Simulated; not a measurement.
# GeLa2Au2, PBE with spin-orbit coupling: a self-consistent calculation at fixed positions

Program: an electronic-structure code (development build), plane waves with its own PAW datasets. The cell is a known structure type with other elements put in, at an estimated volume. It was generated, and needn't be a real material.

## Input

Lengths are in Å, energies in eV and positions fractional. Keys for the starting density, mixing and convergence are left out.

```yaml
crystal:
  lattice:
    - [1.981177, 3.431497, 0.0]
    - [-1.981177, 3.431497, 0.0]
    - [-1.981177, 1.143829, 9.640697]
  atoms:
    - { symbol: Ge, position: [0.0, 0.0, 0.0] }
    - { symbol: La, position: [0.38516, 0.22968, 0.15558] }
    - { symbol: La, position: [0.61484, 0.77032, 0.84442] }
    - { symbol: Au, position: [0.78195, 0.4361, 0.34575] }
    - { symbol: Au, position: [0.21805, 0.5639, 0.65425] }
kpoints:
  mp_grid: { grid: [5, 5, 2], shift: [0.0, 0.0, 0.5] }
magnetization:
  noncollinear: true
  spin_orbit: true
scf:
  occupations: { method: methfessel_paxton, width: 0.2678 }
hamiltonian:
  pseudopotentials: { kind: paw_fr }
  xc: pbe
basis:
  ecutwfc: 420
```

## Result

- Free energy: -43179.4063 eV per cell, -8635.8813 eV per atom (its zero depends on the PAW datasets)
- Energy extrapolated to zero smearing: -43179.4125 eV per cell
- Valence electrons: 74
- k-points at the start of the run: 15
- Spin: spinor wavefunctions, with every site's spin moment under 0.01 μB

Electrons near each atom are the smooth valence density's integral over a sphere (radii in Å: Ge 1.40, La 1.40, Au 1.40). The spheres may overlap, only waves up to 11 Å⁻¹ are summed, and the values aren't ionic charges.

| Atom | Electrons |
|---|---|
| Ge 1 | 13.58 |
| La 2 | 8.48 |
| La 3 | 8.48 |
| Au 4 | 17.79 |
| Au 5 | 17.79 |

Long-wave Fourier components of the smooth valence density, as its integral over the cell times exp(-iG·r), in electrons:

| h k l | d, Å | Re | Im |
|---|---|---|---|
| 0 0 1 | 9.641 | 4.00 | 0.00 |
| 0 0 2 | 4.820 | -4.54 | 0.00 |
| 0 1 1 | 3.408 | 8.24 | 0.00 |
| 1 0 0 | 3.408 | 8.26 | 0.00 |
| 1 1 0 | 3.408 | 8.26 | 0.00 |
| 0 1 0 | 3.339 | -12.0 | 0.00 |
| 1 0 -1 | 3.339 | -12.0 | 0.00 |
| 1 1 1 | 3.339 | -12.0 | 0.00 |
| 0 0 3 | 3.214 | 25.6 | 0.00 |
| 0 1 2 | 3.100 | 18.6 | 0.00 |
| 1 0 1 | 3.100 | 18.6 | 0.00 |
| 1 1 -1 | 3.100 | 18.6 | 0.00 |
| 0 1 -1 | 2.951 | 36.1 | 0.00 |
| 1 1 2 | 2.951 | 36.1 | 0.00 |

This state isn't known to be the ground state.
